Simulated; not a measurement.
# Pt3CP, r2SCAN: a self-consistent calculation at fixed positions

Program: an electronic-structure code (development build), plane waves with its own PAW datasets. The cell is a crystal's, with a point defect. It was generated, and needn't be a real material.

## Input

Lengths are in Å, energies in eV and positions fractional. Keys for the starting density, mixing and convergence are left out.

```yaml
crystal:
  lattice:
    - [4.109784, 0.046148, -0.02381]
    - [0.046148, 4.098837, 0.008598]
    - [-0.02381, 0.008598, 4.133192]
  atoms:
    - { symbol: Pt, position: [0.004506, 0.498233, 0.463201] }
    - { symbol: Pt, position: [0.498729, 0.001599, 0.490672] }
    - { symbol: Pt, position: [0.490384, 0.454958, 0.057745] }
    - { symbol: C, position: [0.960647, 0.03108, 0.041283] }
    - { symbol: P, position: [0.984524, 0.974174, 0.631093] }
kpoints:
  mp_grid: { grid: [5, 5, 4], shift: [0.0, 0.0, 0.0] }
magnetization:
  spin_polarized: false
scf:
  occupations: { method: tetrahedron }
  lower_state_search: "off"
hamiltonian:
  pseudopotentials: { kind: paw }
  xc: r2scan
basis:
  ecutwfc: 500
```

## Result

- Free energy: -38615.7592 eV per cell, -7723.1518 eV per atom (its zero depends on the PAW datasets)
- Valence electrons: 63
- k-points at the start of the run: 51
- Spin: not polarised

Electrons near each atom are the smooth valence density's integral over a sphere (radii in Å: Pt 1.40, C 1.06, P 1.39). The spheres may overlap, only waves up to 11 Å⁻¹ are summed, and the values aren't ionic charges.

| Atom | Electrons |
|---|---|
| Pt 1 | 17.47 |
| Pt 2 | 17.51 |
| Pt 3 | 16.93 |
| C 4 | 3.60 |
| P 5 | 6.92 |

Long-wave Fourier components of the smooth valence density, as its integral over the cell times exp(-iG·r), in electrons:

| h k l | d, Å | Re | Im |
|---|---|---|---|
| 0 0 1 | 4.133 | -13.1 | -7.38 |
| 1 0 0 | 4.109 | -7.95 | -0.31 |
| 0 1 0 | 4.098 | -7.39 | -4.16 |
| 1 1 0 | 2.935 | -7.47 | 4.40 |
| 1 0 -1 | 2.931 | -8.39 | -2.51 |
| 0 1 1 | 2.916 | -10.1 | 2.93 |
| 0 1 -1 | 2.904 | -7.33 | -9.21 |
| 1 0 1 | 2.897 | -8.85 | 2.80 |
| 1 -1 0 | 2.869 | -7.13 | -1.31 |
| 1 1 -1 | 2.399 | 24.2 | 2.61 |
| 1 1 1 | 2.387 | 25.9 | 2.13 |
| 1 -1 -1 | 2.369 | 25.2 | -0.92 |
| 1 -1 1 | 2.345 | 24.1 | -1.49 |
| 0 0 2 | 2.067 | 18.9 | -1.90 |

This state isn't known to be the ground state.
